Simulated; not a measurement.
# VLu, a composed functional: a self-consistent calculation at fixed positions

Program: an electronic-structure code (development build), plane waves with its own PAW datasets. The cell is a known structure type with other elements put in, at an estimated volume. It was generated, and needn't be a real material.

## Input

Lengths are in Å, energies in eV and positions fractional. Keys for the starting density, mixing and convergence are left out.

```yaml
crystal:
  lattice:
    - [3.340734, 0.0, 0.0]
    - [0.0, 3.340734, 0.0]
    - [0.0, 0.0, 3.340734]
  atoms:
    - { symbol: V, position: [0.5, 0.5, 0.5], spin: 2.0 }
    - { symbol: Lu, position: [0.0, 0.0, 0.0] }
kpoints:
  mp_grid: { grid: [3, 3, 3], shift: [0, 0, 0] }
magnetization:
  spin_polarized: true
scf:
  occupations: { method: fermi_dirac }
hamiltonian:
  pseudopotentials: { kind: paw }
  xc: { preset: r2scan0, exx: 0.121 }
basis:
  ecutwfc: 500
```

## Result

The hybrid ran on the mesh above. Its free energy and density were then corrected to a 5×5×5 mesh, by adding the change that an r2SCAN run showed between the two meshes.

- Free energy: -17657.1498 eV per cell, -8828.5749 eV per atom (its zero depends on the PAW datasets)
- Valence electrons: 38
- k-points at the start of the run: 4
- Spin: collinear
- Total spin moment of the cell: about 3.8 μB

Electrons near each atom are the smooth valence density's integral over a sphere (radii in Å: V 1.40, Lu 1.40). The spheres may overlap, only waves up to 11 Å⁻¹ are summed, and the values aren't ionic charges. The spin moments are the program's own, from other spheres that don't overlap.

| Atom | Electrons | Spin moment, μB |
|---|---|---|
| V 1 | 12.20 | 2.80 |
| Lu 2 | 23.17 | 0.30 |

Long-wave Fourier components of the smooth valence density, as its integral over the cell times exp(-iG·r), in electrons:

| h k l | d, Å | Re | Im |
|---|---|---|---|
| 0 0 1 | 3.341 | 9.25 | 0.00 |
| 0 1 0 | 3.341 | 9.25 | 0.00 |
| 1 0 0 | 3.341 | 9.25 | 0.00 |
| 0 1 1 | 2.362 | 21.4 | 0.00 |
| 0 1 -1 | 2.362 | 21.4 | 0.00 |
| 1 0 1 | 2.362 | 21.4 | 0.00 |
| 1 0 -1 | 2.362 | 21.4 | 0.00 |
| 1 1 0 | 2.362 | 21.4 | 0.00 |
| 1 -1 0 | 2.362 | 21.4 | 0.00 |
| 1 1 1 | 1.929 | 6.62 | 0.00 |
| 1 1 -1 | 1.929 | 6.62 | 0.00 |
| 1 -1 1 | 1.929 | 6.62 | 0.00 |
| 1 -1 -1 | 1.929 | 6.62 | 0.00 |
| 0 0 2 | 1.670 | 14.7 | 0.00 |

This state isn't known to be the ground state.
